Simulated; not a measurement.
# Se4Ca6Au2, r2SCAN: a self-consistent calculation at fixed positions

Program: an electronic-structure code (development build), plane waves with its own PAW datasets. The cell is disordered. It was generated, and needn't be a real material.

## Input

Lengths are in Å, energies in eV and positions fractional. Keys for the starting density, mixing and convergence are left out.

```yaml
crystal:
  lattice:
    - [6.537509, -0.201121, 0.940512]
    - [-0.267667, 7.100338, -0.104956]
    - [0.227963, 0.271498, 8.024613]
  atoms:
    - { symbol: Se, position: [0.54826, 0.530205, 0.682386] }
    - { symbol: Se, position: [0.078871, 0.730767, 0.53302] }
    - { symbol: Se, position: [0.011456, 0.580098, 0.225865] }
    - { symbol: Se, position: [0.210298, 0.852128, 0.873406] }
    - { symbol: Ca, position: [0.692613, 0.834724, 0.402936] }
    - { symbol: Ca, position: [0.414762, 0.043993, 0.145248] }
    - { symbol: Ca, position: [0.876042, 0.269738, 0.512451] }
    - { symbol: Ca, position: [0.766767, 0.901148, 0.812887] }
    - { symbol: Ca, position: [0.373552, 0.449042, 0.364747] }
    - { symbol: Ca, position: [0.715471, 0.449846, 0.996709] }
    - { symbol: Au, position: [0.31766, 0.065738, 0.570208] }
    - { symbol: Au, position: [0.951919, 0.107382, 0.111992] }
kpoints:
  mp_grid: { grid: [3, 3, 3], shift: [0.0, 0.5, 0.0] }
magnetization:
  spin_polarized: false
scf:
  occupations: { method: gaussian, width: 0.0119 }
  lower_state_search: "off"
hamiltonian:
  pseudopotentials: { kind: paw }
  xc: r2scan
basis:
  ecutwfc: 500
```

## Result

- Free energy: -59177.3737 eV per cell, -4931.4478 eV per atom (its zero depends on the PAW datasets)
- Energy extrapolated to zero smearing: -59177.3737 eV per cell
- Valence electrons: 162
- k-points at the start of the run: 14
- Spin: not polarised

Electrons near each atom are the smooth valence density's integral over a sphere (radii in Å: Se 1.40, Ca 1.40, Au 1.40). The spheres may overlap, only waves up to 11 Å⁻¹ are summed, and the values aren't ionic charges.

| Atom | Electrons |
|---|---|
| Se 1 | 15.02 |
| Se 2 | 14.92 |
| Se 3 | 14.95 |
| Se 4 | 14.87 |
| Ca 5 | 8.41 |
| Ca 6 | 8.35 |
| Ca 7 | 8.32 |
| Ca 8 | 8.36 |
| Ca 9 | 8.41 |
| Ca 10 | 8.36 |
| Au 11 | 17.75 |
| Au 12 | 17.76 |

Long-wave Fourier components of the smooth valence density, as its integral over the cell times exp(-iG·r), in electrons:

| h k l | d, Å | Re | Im |
|---|---|---|---|
| 0 0 1 | 7.913 | -14.9 | -0.88 |
| 0 1 0 | 7.086 | 11.2 | 14.9 |
| 1 0 0 | 6.495 | 15.2 | -8.27 |
| 1 0 1 | 5.503 | 15.8 | -9.43 |
| 0 1 1 | 5.360 | -3.82 | 0.50 |
| 0 1 -1 | 5.201 | 23.3 | -11.9 |
| 1 -1 0 | 4.974 | -1.99 | -25.3 |
| 1 0 -1 | 4.646 | 5.53 | 33.1 |
| 1 1 0 | 4.621 | 14.3 | -7.21 |
| 1 -1 1 | 4.436 | 13.3 | 18.6 |
| 1 1 1 | 4.261 | 28.9 | 10.3 |
| 1 -1 -1 | 4.018 | -18.9 | -4.10 |
| 0 0 2 | 3.957 | 10.6 | -20.5 |
| 1 1 -1 | 3.765 | 1.96 | -31.3 |

This state isn't known to be the ground state.
